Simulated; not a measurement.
# Fe2O4Ag2, PBE +U: a self-consistent calculation at fixed positions

Program: an electronic-structure code (development build), plane waves with its own PAW datasets. The cell is strained, with displaced atoms. It was generated, and needn't be a real material.

## Input

Lengths are in Å, energies in eV and positions fractional. Keys for the starting density, mixing and convergence are left out.

```yaml
crystal:
  lattice:
    - [1.493274, 2.574061, -0.001556]
    - [-1.524054, 2.591832, -0.004443]
    - [0.011776, -0.014127, 12.346241]
  atoms:
    - { symbol: Fe, position: [0.990425, 0.043988, 0.008649], spin: 4.0 }
    - { symbol: Fe, position: [0.008082, 0.984915, 0.491849], spin: -4.0 }
    - { symbol: O, position: [0.328399, 0.351693, 0.09446], spin: 0.0 }
    - { symbol: O, position: [0.663239, 0.667217, 0.583169], spin: 0.0 }
    - { symbol: O, position: [0.36174, 0.312569, 0.430682], spin: 0.0 }
    - { symbol: O, position: [0.675802, 0.704081, 0.913812], spin: 0.0 }
    - { symbol: Ag, position: [0.34079, 0.352598, 0.251334], spin: 0.0 }
    - { symbol: Ag, position: [0.635113, 0.682975, 0.749189], spin: 0.0 }
kpoints:
  mp_grid: { grid: [7, 7, 2], shift: [0.5, 0.5, 0.5] }
magnetization:
  spin_polarized: true
scf:
  occupations: { method: fermi_dirac }
hamiltonian:
  pseudopotentials: { kind: paw }
  xc: pbe
  hubbard:
    projectors: all-electron-ortho-atomic
    sites: [{ species: Fe, l: d, u_eff: 6.03 }]
basis:
  ecutwfc: 420
```

## Result

- Free energy: -26402.8314 eV per cell, -3300.3539 eV per atom (its zero depends on the PAW datasets)
- Energy extrapolated to zero smearing: -26402.8300 eV per cell
- Valence electrons: 94
- k-points at the start of the run: 49
- Spin: collinear
- Total spin moment of the cell: about 0.0 μB

Electrons near each atom are the smooth valence density's integral over a sphere (radii in Å: Fe 1.40, O 0.95, Ag 1.40). The spheres may overlap, only waves up to 11 Å⁻¹ are summed, and the values aren't ionic charges. The spin moments are the program's own, from other spheres that don't overlap.

| Atom | Electrons | Spin moment, μB |
|---|---|---|
| Fe 1 | 15.61 | 3.90 |
| Fe 2 | 16.25 | -3.81 |
| O 3 | 5.78 | 0.23 |
| O 4 | 5.71 | -0.28 |
| O 5 | 5.84 | -0.23 |
| O 6 | 5.69 | 0.30 |
| Ag 7 | 18.23 | 0.01 |
| Ag 8 | 18.19 | 0.01 |

Long-wave Fourier components of the smooth valence density, as its integral over the cell times exp(-iG·r), in electrons:

| h k l | d, Å | Re | Im |
|---|---|---|---|
| 0 0 1 | 12.346 | -0.79 | -1.40 |
| 0 0 2 | 6.173 | 5.72 | -0.81 |
| 0 0 3 | 4.115 | -2.15 | -3.70 |
| 0 0 4 | 3.087 | 39.1 | 0.82 |
| 0 1 0 | 2.619 | 1.56 | -0.19 |
| 1 0 0 | 2.592 | -1.46 | -0.54 |
| 1 1 0 | 2.583 | 3.18 | -0.45 |
| 0 1 -1 | 2.563 | 26.0 | -4.20 |
| 0 1 1 | 2.560 | -26.1 | -1.23 |
| 1 0 1 | 2.537 | -23.0 | -1.07 |
| 1 0 -1 | 2.536 | 25.2 | 3.28 |
| 1 1 -1 | 2.529 | -27.4 | 0.30 |
| 1 1 1 | 2.527 | 25.9 | -4.67 |
| 0 0 5 | 2.469 | -2.53 | -5.43 |

This state isn't known to be the ground state.
